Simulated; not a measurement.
# Hg6Sc2, PBE: a self-consistent calculation at fixed positions

Program: an electronic-structure code (development build), plane waves with its own PAW datasets. The cell is strained, with displaced atoms. It was generated, and needn't be a real material.

## Input

Lengths are in Å, energies in eV and positions fractional. Keys for the starting density, mixing and convergence are left out.

```yaml
crystal:
  lattice:
    - [6.415962, 0.184857, 0.01884]
    - [-3.04789, 5.260571, 0.184868]
    - [0.014087, 0.167739, 5.051249]
  atoms:
    - { symbol: Hg, position: [0.862799, 0.698486, 0.236024] }
    - { symbol: Hg, position: [0.172241, 0.824433, 0.765089] }
    - { symbol: Hg, position: [0.321931, 0.154924, 0.262015] }
    - { symbol: Hg, position: [0.154222, 0.306551, 0.751944] }
    - { symbol: Hg, position: [0.835759, 0.174229, 0.243339] }
    - { symbol: Hg, position: [0.648942, 0.825007, 0.770747] }
    - { symbol: Sc, position: [0.318257, 0.650345, 0.274854] }
    - { symbol: Sc, position: [0.65954, 0.320136, 0.756956] }
kpoints:
  mp_grid: { grid: [3, 4, 4], shift: [0.0, 0.5, 0.5] }
magnetization:
  spin_polarized: false
scf:
  occupations: { method: fermi_dirac }
  lower_state_search: "off"
hamiltonian:
  pseudopotentials: { kind: paw }
  xc: pbe
basis:
  ecutwfc: 420
```

## Result

- Free energy: -87153.8699 eV per cell, -10894.2337 eV per atom (its zero depends on the PAW datasets)
- Energy extrapolated to zero smearing: -87153.7867 eV per cell
- Valence electrons: 142
- k-points at the start of the run: 24
- Spin: not polarised

Electrons near each atom are the smooth valence density's integral over a sphere (radii in Å: Hg 1.40, Sc 1.40). The spheres may overlap, only waves up to 11 Å⁻¹ are summed, and the values aren't ionic charges.

| Atom | Electrons |
|---|---|
| Hg 1 | 18.63 |
| Hg 2 | 18.66 |
| Hg 3 | 18.66 |
| Hg 4 | 18.64 |
| Hg 5 | 18.64 |
| Hg 6 | 18.64 |
| Sc 7 | 9.41 |
| Sc 8 | 9.38 |

Long-wave Fourier components of the smooth valence density, as its integral over the cell times exp(-iG·r), in electrons:

| h k l | d, Å | Re | Im |
|---|---|---|---|
| 1 0 0 | 5.641 | 11.6 | -3.79 |
| 1 -1 0 | 5.357 | 6.72 | 0.53 |
| 0 1 0 | 5.337 | 12.4 | 0.50 |
| 0 0 1 | 5.042 | 3.87 | -0.01 |
| 1 0 1 | 3.834 | 12.5 | -1.07 |
| 0 1 1 | 3.799 | -9.66 | 2.06 |
| 1 -1 -1 | 3.733 | 13.5 | 0.62 |
| 1 0 -1 | 3.689 | -9.21 | 8.94 |
| 1 -1 1 | 3.613 | -12.6 | -1.00 |
| 0 1 -1 | 3.545 | 11.7 | 4.02 |
| 2 -1 0 | 3.204 | -13.1 | -3.47 |
| 1 1 0 | 3.191 | -11.7 | -0.69 |
| 1 -2 0 | 3.036 | -12.0 | -0.96 |
| 2 0 0 | 2.821 | -35.4 | -1.62 |

This state isn't known to be the ground state.
